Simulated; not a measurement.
# Nb2P2S2, PBE: a self-consistent calculation at fixed positions

Program: an electronic-structure code (development build), plane waves with its own PAW datasets. The cell is strained, with displaced atoms. It was generated, and needn't be a real material.

## Input

Lengths are in Å, energies in eV and positions fractional. Keys for the starting density, mixing and convergence are left out.

```yaml
crystal:
  lattice:
    - [0.006017, 0.004337, 4.765008]
    - [3.466556, -0.011423, 0.004378]
    - [1.710533, 5.930125, -2.374862]
  atoms:
    - { symbol: Nb, position: [0.610717, 0.85381, 0.243298], spin: 1, spin_axis: [0.29658, -0.67293, 0.67765] }
    - { symbol: Nb, position: [0.373805, 0.121381, 0.75475], spin: 1, spin_axis: [-0.47939, 0.55989, -0.67581] }
    - { symbol: P, position: [0.209896, 0.464359, 0.996237] }
    - { symbol: P, position: [0.77677, 0.470233, 0.014472] }
    - { symbol: S, position: [0.206068, 0.795188, 0.417469] }
    - { symbol: S, position: [0.760606, 0.238906, 0.561436] }
kpoints:
  mp_grid: { grid: [4, 5, 3], shift: [0.0, 0.0, 0.5] }
magnetization:
  noncollinear: true
  spin_orbit: false
scf:
  occupations: { method: fermi_dirac, width: 0.0408 }
hamiltonian:
  pseudopotentials: { kind: paw }
  xc: pbe
basis:
  ecutwfc: 420
```

## Result

- Free energy: -12424.7957 eV per cell, -2070.7993 eV per atom (its zero depends on the PAW datasets)
- Energy extrapolated to zero smearing: -12424.7866 eV per cell
- Valence electrons: 48
- k-points at the start of the run: 31
- Spin: spinor wavefunctions, with every site's spin moment under 0.01 μB

Electrons near each atom are the smooth valence density's integral over a sphere (radii in Å: Nb 1.40, P 1.39, S 1.32). The spheres may overlap, only waves up to 11 Å⁻¹ are summed, and the values aren't ionic charges.

| Atom | Electrons |
|---|---|
| Nb 1 | 11.47 |
| Nb 2 | 11.34 |
| P 3 | 4.94 |
| P 4 | 4.95 |
| S 5 | 5.43 |
| S 6 | 5.45 |

Long-wave Fourier components of the smooth valence density, as its integral over the cell times exp(-iG·r), in electrons:

| h k l | d, Å | Re | Im |
|---|---|---|---|
| 0 0 1 | 5.938 | -0.26 | -0.84 |
| 1 0 0 | 4.425 | -11.1 | -0.46 |
| 1 0 -1 | 4.420 | -9.98 | -0.41 |
| 0 1 0 | 3.334 | 6.84 | -0.22 |
| 0 1 1 | 3.322 | 8.94 | 0.15 |
| 1 0 1 | 3.048 | 6.62 | -0.03 |
| 1 0 -2 | 3.042 | 5.96 | 0.46 |
| 0 0 2 | 2.969 | -6.61 | 0.04 |
| 1 1 0 | 2.807 | -8.39 | -1.73 |
| 1 -1 -1 | 2.800 | -8.29 | 1.15 |
| 0 1 -1 | 2.616 | -12.8 | -0.76 |
| 0 1 2 | 2.599 | -11.7 | -1.04 |
| 1 1 -1 | 2.542 | -3.05 | 0.21 |
| 1 -1 0 | 2.539 | -3.68 | -0.68 |

This state isn't known to be the ground state.
